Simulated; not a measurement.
# Cu12P4S16, PBE: a self-consistent calculation at fixed positions

Program: an electronic-structure code (development build), plane waves with its own PAW datasets. The cell is a slab in vacuum. It was generated, and needn't be a real material.

## Input

Lengths are in Å, energies in eV and positions fractional. Keys for the starting density, mixing and convergence are left out.

```yaml
crystal:
  lattice:
    - [6.207932, 0.0, 0.0]
    - [0.041509, 6.05032, 0.0]
    - [0.0, 0.0, 29.71536575]
  atoms:
    - { symbol: Cu, position: [0.168622, 0.069471, 0.29004917], spin: 1.0 }
    - { symbol: Cu, position: [0.178561, 0.068537, 0.53098743], spin: 1.0 }
    - { symbol: Cu, position: [0.828429, 0.574588, 0.29046018], spin: 1.0 }
    - { symbol: Cu, position: [0.814653, 0.56375, 0.53366185], spin: 1.0 }
    - { symbol: Cu, position: [0.168674, 0.096817, 0.41463777], spin: 1.0 }
    - { symbol: Cu, position: [0.207848, 0.079381, 0.6572095], spin: 1.0 }
    - { symbol: Cu, position: [0.827856, 0.568796, 0.41000189], spin: 1.0 }
    - { symbol: Cu, position: [0.838433, 0.550858, 0.6542608], spin: 1.0 }
    - { symbol: P, position: [0.308946, 0.593195, 0.35087237] }
    - { symbol: P, position: [0.338406, 0.579, 0.58991428] }
    - { symbol: P, position: [0.68782, 0.091911, 0.47357602] }
    - { symbol: P, position: [0.689352, 0.080934, 0.71395271] }
    - { symbol: Cu, position: [0.663182, 0.091179, 0.34828585], spin: 1.0 }
    - { symbol: Cu, position: [0.659316, 0.073702, 0.59240965], spin: 1.0 }
    - { symbol: Cu, position: [0.347498, 0.582172, 0.46925918], spin: 1.0 }
    - { symbol: Cu, position: [0.378393, 0.558628, 0.71196601], spin: 1.0 }
    - { symbol: S, position: [0.311315, 0.25779, 0.35216808] }
    - { symbol: S, position: [0.320031, 0.255102, 0.59399998] }
    - { symbol: S, position: [0.687328, 0.747369, 0.47240159] }
    - { symbol: S, position: [0.696121, 0.703279, 0.71163151] }
    - { symbol: S, position: [0.638615, 0.73007, 0.35195809] }
    - { symbol: S, position: [0.636838, 0.703656, 0.59891503] }
    - { symbol: S, position: [0.360681, 0.208102, 0.4744542] }
    - { symbol: S, position: [0.394196, 0.192043, 0.71234203] }
    - { symbol: S, position: [0.830841, 0.217722, 0.2860473] }
    - { symbol: S, position: [0.840067, 0.194382, 0.53039899] }
    - { symbol: S, position: [0.176519, 0.712821, 0.29355375] }
    - { symbol: S, position: [0.192305, 0.686492, 0.5341689] }
    - { symbol: S, position: [0.849522, 0.19143, 0.41777204] }
    - { symbol: S, position: [0.843836, 0.180138, 0.65674477] }
    - { symbol: S, position: [0.174639, 0.714523, 0.40788986] }
    - { symbol: S, position: [0.188904, 0.688081, 0.65198518] }
kpoints:
  mp_grid: { grid: [3, 3, 1], shift: [0.0, 0.0, 0.0] }
magnetization:
  spin_polarized: true
scf:
  occupations: { method: fermi_dirac }
hamiltonian:
  pseudopotentials: { kind: paw }
  xc: pbe
efield:
  axis: 3
  dipole_correction: true
basis:
  ecutwfc: 420
```

## Result

- Free energy: -96962.2127 eV per cell, -3030.0691 eV per atom (its zero depends on the PAW datasets)
- Energy extrapolated to zero smearing: -96962.0417 eV per cell
- Valence electrons: 344
- k-points at the start of the run: 5
- Spin: collinear, with every site's spin moment under 0.01 μB

Electrons near each atom are the smooth valence density's integral over a sphere (radii in Å: Cu 1.40, P 1.39, S 1.32). The spheres may overlap, only waves up to 11 Å⁻¹ are summed, and the values aren't ionic charges.

| Atom | Electrons |
|---|---|
| Cu 1 | 18.61 |
| Cu 2 | 18.87 |
| Cu 3 | 18.56 |
| Cu 4 | 18.70 |
| Cu 5 | 19.06 |
| Cu 6 | 18.87 |
| Cu 7 | 18.72 |
| Cu 8 | 18.97 |
| P 9 | 5.50 |
| P 10 | 5.73 |
| P 11 | 5.46 |
| P 12 | 5.09 |
| Cu 13 | 18.70 |
| Cu 14 | 18.74 |
| Cu 15 | 18.83 |
| Cu 16 | 18.71 |
| S 17 | 5.61 |
| S 18 | 5.71 |
| S 19 | 5.60 |
| S 20 | 5.50 |
| S 21 | 5.51 |
| S 22 | 5.67 |
| S 23 | 5.62 |
| S 24 | 5.78 |
| S 25 | 5.40 |
| S 26 | 5.70 |
| S 27 | 5.60 |
| S 28 | 5.67 |
| S 29 | 5.77 |
| S 30 | 5.64 |
| S 31 | 5.66 |
| S 32 | 5.51 |

Long-wave Fourier components of the smooth valence density, as its integral over the cell times exp(-iG·r), in electrons:

| h k l | d, Å | Re | Im |
|---|---|---|---|
| 0 0 1 | 29.715 | -226 | -3.74 |
| 0 0 2 | 14.858 | 10.2 | -0.08 |
| 0 0 3 | 9.905 | 76.2 | 4.26 |
| 0 0 4 | 7.429 | -9.80 | 2.19 |
| 1 0 0 | 6.208 | 12.4 | 1.94 |
| 1 0 1 | 6.077 | 0.69 | -27.8 |
| 1 0 -1 | 6.077 | -18.8 | 24.3 |
| 0 1 0 | 6.050 | -4.26 | -7.87 |
| 0 0 5 | 5.943 | -50.4 | -12.1 |
| 0 1 1 | 5.929 | -3.75 | -7.47 |
| 0 1 -1 | 5.929 | 4.31 | 19.1 |
| 1 0 2 | 5.728 | 1.01 | 6.50 |
| 1 0 -2 | 5.728 | 3.14 | -11.7 |
| 0 1 2 | 5.604 | 1.44 | 3.09 |

This state isn't known to be the ground state.
